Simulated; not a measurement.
# Li2BiMg, a composed functional: a self-consistent calculation at fixed positions

Program: an electronic-structure code (development build), plane waves with its own PAW datasets. The cell is a known structure type with other elements put in, then strained and with its atoms displaced. It was generated, and needn't be a real material.

## Input

Lengths are in Å, energies in eV and positions fractional. Keys for the starting density, mixing and convergence are left out.

```yaml
crystal:
  lattice:
    - [0.040927, 3.284371, 3.363898]
    - [3.360219, 0.028769, 3.376056]
    - [3.42004, 3.35635, -0.031052]
  atoms:
    - { symbol: Li, position: [0.259092, 0.251818, 0.238242] }
    - { symbol: Li, position: [0.766422, 0.772377, 0.733789] }
    - { symbol: Bi, position: [0.498497, 0.498526, 0.505109] }
    - { symbol: Mg, position: [0.004486, 0.002303, 0.988124] }
kpoints:
  mp_grid: { grid: [5, 5, 5], shift: [0.5, 0.0, 0.0] }
magnetization:
  spin_polarized: false
scf:
  occupations: { method: methfessel_paxton, width: 0.1213 }
  lower_state_search: "off"
hamiltonian:
  pseudopotentials: { kind: paw }
  xc:
    exchange: { pbe: { weight: 1.0, kappa: 0.571, mu: 0.2572 } }
    correlation: pbe
basis:
  ecutwfc: 420
```

## Result

- Free energy: -14782.0716 eV per cell, -3695.5179 eV per atom (its zero depends on the PAW datasets)
- Energy extrapolated to zero smearing: -14782.0715 eV per cell
- Valence electrons: 31
- k-points at the start of the run: 63
- Spin: not polarised

Electrons near each atom are the smooth valence density's integral over a sphere (radii in Å: Li 1.40, Bi 1.40, Mg 1.40). The spheres may overlap, only waves up to 11 Å⁻¹ are summed, and the values aren't ionic charges.

| Atom | Electrons |
|---|---|
| Li 1 | 2.77 |
| Li 2 | 2.78 |
| Bi 3 | 12.98 |
| Mg 4 | 8.91 |

Long-wave Fourier components of the smooth valence density, as its integral over the cell times exp(-iG·r), in electrons:

| h k l | d, Å | Re | Im |
|---|---|---|---|
| 0 0 1 | 3.935 | -2.30 | 0.91 |
| 1 1 1 | 3.887 | -2.49 | 0.41 |
| 0 1 0 | 3.842 | -1.84 | -0.23 |
| 1 0 0 | 3.823 | -2.00 | -0.32 |
| 1 1 0 | 3.385 | 12.5 | 0.48 |
| 0 1 1 | 3.369 | 12.4 | 0.20 |
| 1 0 1 | 3.305 | 12.2 | 0.11 |
| 1 1 2 | 2.395 | 15.4 | 0.47 |
| 1 0 -1 | 2.394 | 15.4 | -0.96 |
| 1 2 1 | 2.381 | 15.3 | -0.38 |
| 0 1 -1 | 2.380 | 15.3 | -0.86 |
| 2 1 1 | 2.350 | 15.1 | -0.47 |
| 1 -1 0 | 2.324 | 15.0 | -0.10 |
| 1 1 -1 | 2.052 | 1.60 | -0.99 |

This state isn't known to be the ground state.
